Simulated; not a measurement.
# Se4Na4K4, LDA: a self-consistent calculation at fixed positions

Program: an electronic-structure code (development build), plane waves with its own PAW datasets. The cell is strained, with displaced atoms. It was generated, and needn't be a real material.

## Input

Lengths are in Å, energies in eV and positions fractional. Keys for the starting density, mixing and convergence are left out.

```yaml
crystal:
  lattice:
    - [8.060872, 0.234905, -0.08487]
    - [0.140337, 4.790163, -0.091035]
    - [-0.091059, -0.163492, 8.761846]
  atoms:
    - { symbol: Se, position: [0.23546, 0.264507, 0.379419] }
    - { symbol: Se, position: [0.287461, 0.763271, 0.895133] }
    - { symbol: Se, position: [0.71019, 0.278158, 0.101455] }
    - { symbol: Se, position: [0.789242, 0.77692, 0.61192] }
    - { symbol: Na, position: [0.319441, 0.228931, 0.081828] }
    - { symbol: Na, position: [0.158273, 0.746167, 0.571227] }
    - { symbol: Na, position: [0.859604, 0.214725, 0.414772] }
    - { symbol: Na, position: [0.649961, 0.743369, 0.927865] }
    - { symbol: K, position: [0.489466, 0.272963, 0.686725] }
    - { symbol: K, position: [0.032748, 0.747708, 0.21162] }
    - { symbol: K, position: [0.992721, 0.191083, 0.809802] }
    - { symbol: K, position: [0.509481, 0.742405, 0.315929] }
kpoints:
  mp_grid: { grid: [3, 4, 2], shift: [0.0, 0.5, 0.5] }
magnetization:
  spin_polarized: false
scf:
  occupations: { method: fermi_dirac }
  lower_state_search: "off"
hamiltonian:
  pseudopotentials: { kind: paw }
  xc: lda
basis:
  ecutwfc: 420
```

## Result

- Free energy: -33397.4996 eV per cell, -2783.1250 eV per atom (its zero depends on the PAW datasets)
- Energy extrapolated to zero smearing: -33397.4996 eV per cell
- Valence electrons: 136
- k-points at the start of the run: 12
- Spin: not polarised

Electrons near each atom are the smooth valence density's integral over a sphere (radii in Å: Se 1.40, Na 1.40, K 1.40). The spheres may overlap, only waves up to 11 Å⁻¹ are summed, and the values aren't ionic charges.

| Atom | Electrons |
|---|---|
| Se 1 | 15.03 |
| Se 2 | 15.00 |
| Se 3 | 14.97 |
| Se 4 | 14.98 |
| Na 5 | 8.36 |
| Na 6 | 8.29 |
| Na 7 | 8.29 |
| Na 8 | 8.32 |
| K 9 | 7.83 |
| K 10 | 7.84 |
| K 11 | 7.86 |
| K 12 | 7.84 |

Long-wave Fourier components of the smooth valence density, as the integral over the cell of the density times exp(-iG·r), in electrons:

| h k l | d, Å | Re | Im |
|---|---|---|---|
| 0 0 1 | 8.756 | 0.24 | -1.75 |
| 1 0 0 | 8.049 | -0.95 | -3.10 |
| 1 0 -1 | 5.984 | -11.3 | -0.26 |
| 1 0 1 | 5.870 | -17.8 | 0.08 |
| 0 1 0 | 4.782 | 3.06 | 0.78 |
| 0 0 2 | 4.378 | 7.42 | 2.15 |
| 0 1 -1 | 4.263 | 22.4 | -5.91 |
| 1 1 0 | 4.220 | 4.49 | 1.01 |
| 0 1 1 | 4.133 | -24.6 | 3.05 |
| 2 0 0 | 4.025 | -34.0 | 0.73 |
| 1 -1 0 | 4.010 | 5.19 | -0.05 |
| 1 0 -2 | 3.877 | -29.2 | 2.15 |
| 1 1 -1 | 3.866 | 17.6 | -12.8 |
| 1 0 2 | 3.815 | 25.0 | 1.57 |

This state isn't known to be the ground state.
